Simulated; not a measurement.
# K2Cl2, a composed functional: a self-consistent calculation at fixed positions

Program: an electronic-structure code (development build), plane waves with its own PAW datasets. The cell is strained, with displaced atoms. It was generated, and needn't be a real material.

## Input

Lengths are in Å, energies in eV and positions fractional. Keys for the starting density, mixing and convergence are left out.

```yaml
crystal:
  lattice:
    - [-3.299729, 0.010968, 3.311025]
    - [3.297702, 0.00321, 3.308998]
    - [-0.007758, 6.60834, 0.014178]
  atoms:
    - { symbol: K, position: [0.993216, 0.028472, 0.995779] }
    - { symbol: K, position: [0.475253, 0.44169, 0.50714] }
    - { symbol: Cl, position: [0.051995, 0.044355, 0.496593] }
    - { symbol: Cl, position: [0.456982, 0.544185, 0.989843] }
kpoints:
  mp_grid: { grid: [4, 4, 3], shift: [0.5, 0.0, 0.5] }
magnetization:
  spin_polarized: false
scf:
  occupations: { method: fermi_dirac }
  lower_state_search: "off"
hamiltonian:
  pseudopotentials: { kind: paw }
  xc: { exchange: { pbe: 0.47, b88: 0.53 }, correlation: pbesol }
basis:
  ecutwfc: 420
```

## Result

- Free energy: -5263.3109 eV per cell, -1315.8277 eV per atom (its zero depends on the PAW datasets)
- Energy extrapolated to zero smearing: -5263.3109 eV per cell
- Valence electrons: 32
- k-points at the start of the run: 24
- Spin: not polarised

Electrons near each atom are the smooth valence density's integral over a sphere (radii in Å: K 1.40, Cl 1.28). The spheres may overlap, only waves up to 11 Å⁻¹ are summed, and the values aren't ionic charges.

| Atom | Electrons |
|---|---|
| K 1 | 7.80 |
| K 2 | 7.84 |
| Cl 3 | 6.23 |
| Cl 4 | 6.20 |

Long-wave Fourier components of the smooth valence density, as its integral over the cell times exp(-iG·r), in electrons:

| h k l | d, Å | Re | Im |
|---|---|---|---|
| 0 0 1 | 6.608 | -0.01 | 0.81 |
| 1 0 0 | 4.674 | -0.02 | -4.01 |
| 0 1 0 | 4.672 | 0.32 | -3.62 |
| 1 0 1 | 3.825 | 3.08 | 0.96 |
| 0 1 1 | 3.817 | 2.54 | 3.21 |
| 0 1 -1 | 3.812 | 2.51 | 4.18 |
| 1 0 -1 | 3.808 | 2.92 | 1.95 |
| 1 1 0 | 3.310 | 17.6 | -0.38 |
| 0 0 2 | 3.304 | 19.0 | 0.49 |
| 1 -1 0 | 3.299 | 18.2 | 1.98 |
| 1 1 1 | 2.965 | 1.10 | -0.69 |
| 1 1 -1 | 2.954 | 1.36 | -1.68 |
| 1 -1 1 | 2.954 | -0.64 | 4.58 |
| 1 -1 -1 | 2.949 | -0.43 | 3.64 |

This state isn't known to be the ground state.
